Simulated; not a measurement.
# Sr2Fe4As4, a composed functional: a self-consistent calculation at fixed positions

Program: an electronic-structure code (development build), plane waves with its own PAW datasets. The cell is strained, with displaced atoms. It was generated, and needn't be a real material.

## Input

Lengths are in Å, energies in eV and positions fractional. Keys for the starting density, mixing and convergence are left out.

```yaml
crystal:
  lattice:
    - [-0.002781, 7.853119, 0.017954]
    - [3.928119, -0.00139, 0.011669]
    - [1.944981, 1.948443, -6.16326]
  atoms:
    - { symbol: Sr, position: [0.000179, 0.005559, 0.002464] }
    - { symbol: Sr, position: [0.512842, 0.006429, 0.007706] }
    - { symbol: Fe, position: [0.117592, 0.726358, 0.50212] }
    - { symbol: Fe, position: [0.623016, 0.750158, 0.510708] }
    - { symbol: Fe, position: [0.369759, 0.252529, 0.514422] }
    - { symbol: Fe, position: [0.890267, 0.25925, 0.491471] }
    - { symbol: As, position: [0.177887, 0.358642, 0.281225] }
    - { symbol: As, position: [0.681033, 0.373468, 0.273562] }
    - { symbol: As, position: [0.309338, 0.632754, 0.718989] }
    - { symbol: As, position: [0.818637, 0.643592, 0.71739] }
kpoints:
  mp_grid: { grid: [3, 5, 3], shift: [0.5, 0.0, 0.5] }
magnetization:
  spin_polarized: false
scf:
  occupations: { method: fermi_dirac }
  lower_state_search: "off"
hamiltonian:
  pseudopotentials: { kind: paw }
  xc: { exchange: { b88: 0.6, rpw86: 0.4 }, correlation: lda }
basis:
  ecutwfc: 420
```

## Result

- Free energy: -44965.1754 eV per cell, -4496.5175 eV per atom (its zero depends on the PAW datasets)
- Energy extrapolated to zero smearing: -44965.0108 eV per cell
- Valence electrons: 144
- k-points at the start of the run: 23
- Spin: not polarised

Electrons near each atom are the smooth valence density's integral over a sphere (radii in Å: Sr 1.40, Fe 1.40, As 1.40). The spheres may overlap, only waves up to 11 Å⁻¹ are summed, and the values aren't ionic charges.

| Atom | Electrons |
|---|---|
| Sr 1 | 8.09 |
| Sr 2 | 8.08 |
| Fe 3 | 16.01 |
| Fe 4 | 15.84 |
| Fe 5 | 15.91 |
| Fe 6 | 15.96 |
| As 7 | 14.48 |
| As 8 | 14.34 |
| As 9 | 14.48 |
| As 10 | 14.47 |

Long-wave Fourier components of the smooth valence density, as its integral over the cell times exp(-iG·r), in electrons:

| h k l | d, Å | Re | Im |
|---|---|---|---|
| 1 0 0 | 7.494 | 2.72 | -0.57 |
| 0 0 1 | 6.173 | -52.8 | 1.08 |
| 1 0 1 | 5.669 | -0.66 | 0.79 |
| 1 0 -1 | 4.189 | -3.32 | 3.10 |
| 0 1 0 | 3.750 | -21.4 | -0.16 |
| 2 0 0 | 3.747 | -15.8 | -2.46 |
| 2 0 1 | 3.737 | -19.2 | -2.78 |
| 0 1 1 | 3.737 | -14.7 | -0.75 |
| 1 -1 0 | 3.481 | 0.64 | 1.96 |
| 1 1 1 | 3.474 | 0.77 | -1.42 |
| 1 1 0 | 3.239 | -3.99 | 0.61 |
| 1 -1 -1 | 3.228 | -0.42 | -2.99 |
| 1 0 2 | 3.212 | 0.51 | 3.38 |
| 0 0 2 | 3.087 | 17.3 | -4.43 |

This state isn't known to be the ground state.
